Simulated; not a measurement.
# F6NaMnCs2, PBE: a self-consistent calculation at fixed positions

Program: an electronic-structure code (development build), plane waves with its own PAW datasets. The cell is strained, with displaced atoms. It was generated, and needn't be a real material.

## Input

Lengths are in Å, energies in eV and positions fractional. Keys for the starting density, mixing and convergence are left out.

```yaml
crystal:
  lattice:
    - [0.034798, 4.343806, 4.325115]
    - [4.673439, 0.038562, 4.321351]
    - [4.610798, 4.277401, 0.101202]
  atoms:
    - { symbol: F, position: [0.750986, 0.228153, 0.235882] }
    - { symbol: F, position: [0.204782, 0.773749, 0.236791] }
    - { symbol: F, position: [0.195304, 0.803369, 0.793834] }
    - { symbol: F, position: [0.783497, 0.223326, 0.78144] }
    - { symbol: F, position: [0.215909, 0.234894, 0.781256] }
    - { symbol: F, position: [0.788802, 0.809188, 0.176403] }
    - { symbol: Na, position: [0.526623, 0.518315, 0.478923] }
    - { symbol: Mn, position: [0.022646, 0.005445, 0.019902] }
    - { symbol: Cs, position: [0.299566, 0.225234, 0.258931] }
    - { symbol: Cs, position: [0.794346, 0.766749, 0.702534] }
kpoints:
  mp_grid: { grid: [4, 4, 4], shift: [0.0, 0.5, 0.0] }
magnetization:
  spin_polarized: false
scf:
  occupations: { method: fermi_dirac }
  lower_state_search: "off"
hamiltonian:
  pseudopotentials: { kind: paw }
  xc: pbe
basis:
  ecutwfc: 420
```

## Result

- Free energy: -21584.4412 eV per cell, -2158.4441 eV per atom (its zero depends on the PAW datasets)
- Energy extrapolated to zero smearing: -21584.2567 eV per cell
- Valence electrons: 84
- k-points at the start of the run: 32
- Spin: not polarised

Electrons near each atom are the smooth valence density's integral over a sphere (radii in Å: F 0.96, Na 1.40, Mn 1.40, Cs 1.40). The spheres may overlap, only waves up to 11 Å⁻¹ are summed, and the values aren't ionic charges.

| Atom | Electrons |
|---|---|
| F 1 | 6.69 |
| F 2 | 6.78 |
| F 3 | 6.68 |
| F 4 | 6.68 |
| F 5 | 6.73 |
| F 6 | 6.72 |
| Na 7 | 8.21 |
| Mn 8 | 15.76 |
| Cs 9 | 6.73 |
| Cs 10 | 6.72 |

Long-wave Fourier components of the smooth valence density, as its integral over the cell times exp(-iG·r), in electrons:

| h k l | d, Å | Re | Im |
|---|---|---|---|
| 1 1 1 | 5.135 | 13.1 | -2.74 |
| 1 0 0 | 5.083 | 13.2 | 0.13 |
| 0 1 0 | 5.069 | 14.6 | -0.28 |
| 0 0 1 | 4.976 | 11.2 | -2.53 |
| 0 1 1 | 4.624 | 23.0 | -1.83 |
| 1 0 1 | 4.290 | 22.6 | 0.94 |
| 1 1 0 | 4.271 | 23.2 | 1.66 |
| 1 2 1 | 3.172 | 14.0 | -3.18 |
| 1 -1 0 | 3.155 | 14.2 | -5.21 |
| 1 1 2 | 3.135 | 12.9 | -1.46 |
| 1 0 -1 | 3.103 | 14.1 | -5.02 |
| 2 1 1 | 3.065 | 12.1 | -7.50 |
| 0 1 -1 | 2.990 | 13.8 | 0.51 |
| 1 2 2 | 2.766 | -1.96 | -2.22 |

This state isn't known to be the ground state.
